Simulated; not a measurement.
# O2La2Te, r2SCAN: a self-consistent calculation at fixed positions

Program: an electronic-structure code (development build), plane waves with its own PAW datasets. The cell is a known structure type with other elements put in, at an estimated volume. It was generated, and needn't be a real material.

## Input

Lengths are in Å, energies in eV and positions fractional. Keys for the starting density, mixing and convergence are left out.

```yaml
crystal:
  lattice:
    - [0.0, 4.069564, 0.0]
    - [4.069564, 0.0, 0.0]
    - [2.034782, 2.034782, -6.440278]
  atoms:
    - { symbol: O, position: [0.25, 0.75, 0.5] }
    - { symbol: O, position: [0.75, 0.25, 0.5] }
    - { symbol: La, position: [0.33996, 0.33996, 0.32008] }
    - { symbol: La, position: [0.66004, 0.66004, 0.67992] }
    - { symbol: Te, position: [0.0, 0.0, 0.0] }
kpoints:
  mp_grid: { grid: [5, 5, 3], shift: [0.0, 0.0, 0.0] }
magnetization:
  spin_polarized: false
scf:
  occupations: { method: fermi_dirac }
  lower_state_search: "off"
hamiltonian:
  pseudopotentials: { kind: paw }
  xc: r2scan
basis:
  ecutwfc: 500
```

## Result

- Free energy: -20672.5381 eV per cell, -4134.5076 eV per atom (its zero depends on the PAW datasets)
- Energy extrapolated to zero smearing: -20672.5381 eV per cell
- Valence electrons: 50
- k-points at the start of the run: 24
- Spin: not polarised

Electrons near each atom are the smooth valence density's integral over a sphere (radii in Å: O 0.95, La 1.40, Te 1.40). The spheres may overlap, only waves up to 11 Å⁻¹ are summed, and the values aren't ionic charges.

| Atom | Electrons |
|---|---|
| O 1 | 5.78 |
| O 2 | 5.78 |
| La 3 | 8.29 |
| La 4 | 8.29 |
| Te 5 | 14.24 |

Long-wave Fourier components of the smooth valence density, as its integral over the cell times exp(-iG·r), in electrons:

| h k l | d, Å | Re | Im |
|---|---|---|---|
| 0 0 1 | 6.440 | -4.59 | 0.00 |
| 0 1 0 | 3.881 | 5.39 | 0.00 |
| 0 1 1 | 3.881 | 5.39 | 0.00 |
| 1 0 0 | 3.881 | 5.39 | 0.00 |
| 1 0 1 | 3.881 | 5.39 | 0.00 |
| 0 0 2 | 3.220 | 13.8 | 0.00 |
| 0 1 2 | 2.954 | 17.1 | 0.00 |
| 0 1 -1 | 2.954 | 17.1 | 0.00 |
| 1 0 2 | 2.954 | 17.1 | 0.00 |
| 1 0 -1 | 2.954 | 17.1 | 0.00 |
| 1 1 1 | 2.878 | 7.59 | 0.00 |
| 1 -1 0 | 2.878 | 7.59 | 0.00 |
| 1 1 0 | 2.627 | 13.9 | 0.00 |
| 1 1 2 | 2.627 | 13.9 | 0.00 |

This state isn't known to be the ground state.
